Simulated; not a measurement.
# Sm2Cr2O8, PBE: a self-consistent calculation at fixed positions

Program: an electronic-structure code (development build), plane waves with its own PAW datasets. The cell matches entry 1008664 of the Crystallography Open Database, at 0.977 times its volume per atom.

## Input

Lengths are in Å, energies in eV and positions fractional. Keys for the starting density, mixing and convergence are left out.

```yaml
crystal:
  lattice:
    - [-3.596841, 3.596841, 3.152879]
    - [3.596841, -3.596841, 3.152879]
    - [3.596841, 3.596841, -3.152879]
  atoms:
    - { symbol: Sm, position: [0.0, 0.0, 0.0] }
    - { symbol: Sm, position: [0.75, 0.25, 0.5] }
    - { symbol: Cr, position: [0.5, 0.5, 0.0] }
    - { symbol: Cr, position: [0.25, 0.75, 0.5] }
    - { symbol: O, position: [0.514, 0.332, 0.182] }
    - { symbol: O, position: [0.082, 0.4, 0.318] }
    - { symbol: O, position: [0.15, 0.332, 0.818] }
    - { symbol: O, position: [0.082, 0.764, 0.682] }
    - { symbol: O, position: [0.236, 0.918, 0.318] }
    - { symbol: O, position: [0.668, 0.486, 0.818] }
    - { symbol: O, position: [0.6, 0.918, 0.682] }
    - { symbol: O, position: [0.668, 0.85, 0.182] }
kpoints:
  mp_grid: { grid: [4, 4, 4], shift: [0.0, 0.0, 0.0] }
magnetization:
  spin_polarized: false
scf:
  occupations: { method: fermi_dirac }
  lower_state_search: "off"
hamiltonian:
  pseudopotentials: { kind: paw }
  xc: pbe
basis:
  ecutwfc: 420
```

## Result

- Free energy: -27786.1269 eV per cell, -2315.5106 eV per atom (its zero depends on the PAW datasets)
- Energy extrapolated to zero smearing: -27785.3703 eV per cell
- Valence electrons: 108
- k-points at the start of the run: 13
- Spin: not polarised

Electrons near each atom are the smooth valence density's integral over a sphere (radii in Å: Sm 1.40, Cr 1.40, O 0.95). The spheres may overlap, only waves up to 11 Å⁻¹ are summed, and the values aren't ionic charges.

| Atom | Electrons |
|---|---|
| Sm 1 | 13.73 |
| Sm 2 | 13.73 |
| Cr 3 | 16.33 |
| Cr 4 | 16.33 |
| O 5 | 5.72 |
| O 6 | 5.72 |
| O 7 | 5.72 |
| O 8 | 5.72 |
| O 9 | 5.72 |
| O 10 | 5.72 |
| O 11 | 5.72 |
| O 12 | 5.72 |

Long-wave Fourier components of the smooth valence density, as its integral over the cell times exp(-iG·r), in electrons:

| h k l | d, Å | Re | Im |
|---|---|---|---|
| 0 1 0 | 4.742 | -1.51 | 1.51 |
| 0 1 -1 | 4.742 | -1.51 | -1.51 |
| 1 0 0 | 4.742 | -1.51 | -1.51 |
| 1 0 -1 | 4.742 | -1.51 | 1.51 |
| 1 -1 1 | 3.597 | 47.2 | 0.00 |
| 1 -1 -1 | 3.597 | 47.2 | 0.00 |
| 0 1 1 | 2.866 | -7.69 | -7.69 |
| 0 1 -2 | 2.866 | -7.69 | 7.69 |
| 1 0 1 | 2.866 | -7.69 | 7.69 |
| 1 0 -2 | 2.866 | -7.69 | -7.69 |
| 1 -2 0 | 2.866 | -7.69 | 7.69 |
| 1 -2 1 | 2.866 | -7.69 | -7.69 |
| 2 -1 0 | 2.866 | -7.69 | 7.69 |
| 2 -1 -1 | 2.866 | -7.69 | -7.69 |

This state isn't known to be the ground state.
